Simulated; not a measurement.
# Cu4Te6Hf2, a composed functional: a self-consistent calculation at fixed positions

Program: an electronic-structure code (development build), plane waves with its own PAW datasets. The cell is strained, with displaced atoms. It was generated, and needn't be a real material.

## Input

Lengths are in Å, energies in eV and positions fractional. Keys for the starting density, mixing and convergence are left out.

```yaml
crystal:
  lattice:
    - [0.020025, 4.099784, -0.003846]
    - [10.295224, -2.000031, 0.048231]
    - [0.885385, 0.011234, -7.278431]
  atoms:
    - { symbol: Cu, position: [0.944399, 0.906885, 0.15174] }
    - { symbol: Cu, position: [0.04214, 0.115738, 0.830137] }
    - { symbol: Te, position: [0.438538, 0.82788, 0.387431] }
    - { symbol: Te, position: [0.621755, 0.171873, 0.627338] }
    - { symbol: Te, position: [0.231392, 0.482901, 0.793512] }
    - { symbol: Te, position: [0.723564, 0.483981, 0.226744] }
    - { symbol: Cu, position: [0.269917, 0.570867, 0.429502] }
    - { symbol: Cu, position: [0.663066, 0.441413, 0.53296] }
    - { symbol: Te, position: [0.86742, 0.831934, 0.856722] }
    - { symbol: Te, position: [0.038717, 0.157987, 0.163742] }
    - { symbol: Hf, position: [0.314661, 0.698012, 0.042672] }
    - { symbol: Hf, position: [0.62366, 0.295199, 0.962913] }
kpoints:
  mp_grid: { grid: [5, 2, 3], shift: [0.5, 0.0, 0.5] }
magnetization:
  spin_polarized: false
scf:
  occupations: { method: fermi_dirac }
  lower_state_search: "off"
hamiltonian:
  pseudopotentials: { kind: paw }
  xc:
    exchange: { pbe: { weight: 1.0, kappa: 1.046, mu: 0.2011 } }
    correlation: lyp
basis:
  ecutwfc: 420
```

## Result

- Free energy: -99638.0643 eV per cell, -8303.1720 eV per atom (its zero depends on the PAW datasets)
- Energy extrapolated to zero smearing: -99638.0501 eV per cell
- Valence electrons: 224
- k-points at the start of the run: 16
- Spin: not polarised

Electrons near each atom are the smooth valence density's integral over a sphere (radii in Å: Cu 1.40, Te 1.40, Hf 1.40). The spheres may overlap, only waves up to 11 Å⁻¹ are summed, and the values aren't ionic charges.

| Atom | Electrons |
|---|---|
| Cu 1 | 18.64 |
| Cu 2 | 18.66 |
| Te 3 | 14.15 |
| Te 4 | 14.21 |
| Te 5 | 14.24 |
| Te 6 | 14.37 |
| Cu 7 | 18.57 |
| Cu 8 | 18.76 |
| Te 9 | 14.34 |
| Te 10 | 14.32 |
| Hf 11 | 23.86 |
| Hf 12 | 23.92 |

Long-wave Fourier components of the smooth valence density, as its integral over the cell times exp(-iG·r), in electrons:

| h k l | d, Å | Re | Im |
|---|---|---|---|
| 0 1 0 | 10.235 | -19.7 | -3.72 |
| 0 0 1 | 7.282 | 32.7 | -4.21 |
| 0 1 1 | 6.289 | 56.2 | 2.10 |
| 0 1 -1 | 5.632 | -5.99 | -4.16 |
| 0 2 0 | 5.117 | -5.13 | -0.02 |
| 0 2 1 | 4.437 | -32.7 | -5.22 |
| 1 0 0 | 4.027 | -2.69 | 4.06 |
| 1 -1 0 | 4.013 | 3.90 | 7.75 |
| 0 2 -1 | 3.975 | -49.5 | 7.96 |
| 0 0 2 | 3.641 | 18.7 | 6.55 |
| 0 1 2 | 3.564 | -35.4 | -2.57 |
| 1 0 1 | 3.562 | 23.0 | -1.74 |
| 1 -1 -1 | 3.546 | 17.0 | -3.28 |
| 1 1 0 | 3.529 | 76.5 | 10.7 |

This state isn't known to be the ground state.
